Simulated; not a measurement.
# Cu2Al2Br8, a composed functional: a self-consistent calculation at fixed positions

Program: an electronic-structure code (development build), plane waves with its own PAW datasets. The cell is strained, with displaced atoms. It was generated, and needn't be a real material.

## Input

Lengths are in Å, energies in eV and positions fractional. Keys for the starting density, mixing and convergence are left out.

```yaml
crystal:
  lattice:
    - [5.82716, 0.038674, 0.062786]
    - [0.038674, 5.92448, -0.025726]
    - [0.116157, -0.047595, 10.960949]
  atoms:
    - { symbol: Cu, position: [0.495909, 0.501217, 0.503976] }
    - { symbol: Cu, position: [0.50641, 0.495275, 0.000961] }
    - { symbol: Al, position: [0.50432, 0.99398, 0.252279] }
    - { symbol: Al, position: [0.996948, 0.504206, 0.746377] }
    - { symbol: Br, position: [0.739579, 0.235967, 0.376103] }
    - { symbol: Br, position: [0.232198, 0.255159, 0.632413] }
    - { symbol: Br, position: [0.259567, 0.777413, 0.374515] }
    - { symbol: Br, position: [0.771625, 0.744042, 0.631688] }
    - { symbol: Br, position: [0.73338, 0.780654, 0.126823] }
    - { symbol: Br, position: [0.230846, 0.738604, 0.873103] }
    - { symbol: Br, position: [0.253673, 0.232457, 0.13031] }
    - { symbol: Br, position: [0.77092, 0.25987, 0.872621] }
kpoints:
  mp_grid: { grid: [3, 3, 2], shift: [0.0, 0.5, 0.0] }
magnetization:
  spin_polarized: false
scf:
  occupations: { method: cold, width: 0.0117 }
  lower_state_search: "off"
hamiltonian:
  pseudopotentials: { kind: paw }
  xc: { exchange: { b88: 0.12, pbe: 0.88 }, correlation: lyp }
basis:
  ecutwfc: 420
```

## Result

- Free energy: -36617.0724 eV per cell, -3051.4227 eV per atom (its zero depends on the PAW datasets)
- Energy extrapolated to zero smearing: -36617.0724 eV per cell
- Valence electrons: 100
- k-points at the start of the run: 10
- Spin: not polarised

Electrons near each atom are the smooth valence density's integral over a sphere (radii in Å: Cu 1.40, Al 1.40, Br 1.40). The spheres may overlap, only waves up to 11 Å⁻¹ are summed, and the values aren't ionic charges.

| Atom | Electrons |
|---|---|
| Cu 1 | 18.28 |
| Cu 2 | 18.28 |
| Al 3 | 2.27 |
| Al 4 | 2.25 |
| Br 5 | 6.11 |
| Br 6 | 6.13 |
| Br 7 | 6.12 |
| Br 8 | 6.13 |
| Br 9 | 6.15 |
| Br 10 | 6.10 |
| Br 11 | 6.10 |
| Br 12 | 6.12 |

Long-wave Fourier components of the smooth valence density, as the integral over the cell of the density times exp(-iG·r), in electrons:

| h k l | d, Å | Re | Im |
|---|---|---|---|
| 0 0 1 | 10.959 | 0.00 | 0.68 |
| 0 1 0 | 5.924 | -33.0 | -0.45 |
| 1 0 0 | 5.826 | -33.6 | 0.23 |
| 0 0 2 | 5.479 | 29.5 | -1.01 |
| 0 1 -1 | 5.231 | 0.02 | 5.72 |
| 0 1 1 | 5.192 | -0.19 | -6.76 |
| 1 0 1 | 5.190 | -0.06 | 6.65 |
| 1 0 -1 | 5.099 | 0.12 | -4.34 |
| 1 1 0 | 4.182 | 30.3 | -0.15 |
| 1 -1 0 | 4.126 | 30.2 | -0.30 |
| 0 1 -2 | 4.040 | -32.2 | -0.91 |
| 1 0 2 | 4.035 | -32.3 | 1.42 |
| 0 1 2 | 4.005 | -32.1 | 0.34 |
| 1 0 -2 | 3.949 | -32.1 | -0.47 |

This state isn't known to be the ground state.
